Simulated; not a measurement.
# Be2RhCl6, a composed functional: a self-consistent calculation at fixed positions

Program: an electronic-structure code (development build), plane waves with its own PAW datasets. The cell is a known structure type with other elements put in, at an estimated volume. It was generated, and needn't be a real material.

## Input

Lengths are in Å, energies in eV and positions fractional. Keys for the starting density, mixing and convergence are left out.

```yaml
crystal:
  lattice:
    - [0.0, 4.38243121, 4.38243121]
    - [4.38243121, 0.0, 4.38243121]
    - [4.38243121, 4.38243121, 0.0]
  atoms:
    - { symbol: Be, position: [0.25, 0.25, 0.25] }
    - { symbol: Be, position: [0.75, 0.75, 0.75] }
    - { symbol: Rh, position: [0.0, 0.0, 0.0] }
    - { symbol: Cl, position: [0.76074, 0.23926, 0.23926] }
    - { symbol: Cl, position: [0.23926, 0.76074, 0.23926] }
    - { symbol: Cl, position: [0.23926, 0.76074, 0.76074] }
    - { symbol: Cl, position: [0.76074, 0.23926, 0.76074] }
    - { symbol: Cl, position: [0.23926, 0.23926, 0.76074] }
    - { symbol: Cl, position: [0.76074, 0.76074, 0.23926] }
kpoints:
  mp_grid: { grid: [4, 4, 4], shift: [0.0, 0.0, 0.0] }
magnetization:
  spin_polarized: false
scf:
  occupations: { method: fermi_dirac }
  lower_state_search: "off"
hamiltonian:
  pseudopotentials: { kind: paw }
  xc: { exchange: { b88: 0.4, slater: 0.6 }, correlation: vwn5 }
basis:
  ecutwfc: 420
```

## Result

- Free energy: -12938.8487 eV per cell, -1437.6499 eV per atom (its zero depends on the PAW datasets)
- Energy extrapolated to zero smearing: -12938.8315 eV per cell
- Valence electrons: 63
- k-points at the start of the run: 8
- Spin: not polarised

Electrons near each atom are the smooth valence density's integral over a sphere (radii in Å: Be 1.31, Rh 1.40, Cl 1.28). The spheres may overlap, only waves up to 11 Å⁻¹ are summed, and the values aren't ionic charges.

| Atom | Electrons |
|---|---|
| Be 1 | 0.82 |
| Be 2 | 0.82 |
| Rh 3 | 17.91 |
| Cl 4 | 6.41 |
| Cl 5 | 6.41 |
| Cl 6 | 6.41 |
| Cl 7 | 6.41 |
| Cl 8 | 6.41 |
| Cl 9 | 6.41 |

Long-wave Fourier components of the smooth valence density, as its integral over the cell times exp(-iG·r), in electrons:

| h k l | d, Å | Re | Im |
|---|---|---|---|
| 0 0 1 | 5.060 | 16.4 | 0.00 |
| 0 1 0 | 5.060 | 16.4 | 0.00 |
| 1 0 0 | 5.060 | 16.4 | 0.00 |
| 1 1 1 | 5.060 | 16.4 | 0.00 |
| 0 1 1 | 4.382 | 21.9 | 0.00 |
| 1 0 1 | 4.382 | 21.9 | 0.00 |
| 1 1 0 | 4.382 | 21.9 | 0.00 |
| 0 1 -1 | 3.099 | 4.21 | 0.00 |
| 1 0 -1 | 3.099 | 4.21 | 0.00 |
| 1 1 2 | 3.099 | 4.21 | 0.00 |
| 1 2 1 | 3.099 | 4.21 | 0.00 |
| 1 -1 0 | 3.099 | 4.21 | 0.00 |
| 2 1 1 | 3.099 | 4.21 | 0.00 |
| 1 1 -1 | 2.643 | 9.17 | 0.00 |

This state isn't known to be the ground state.
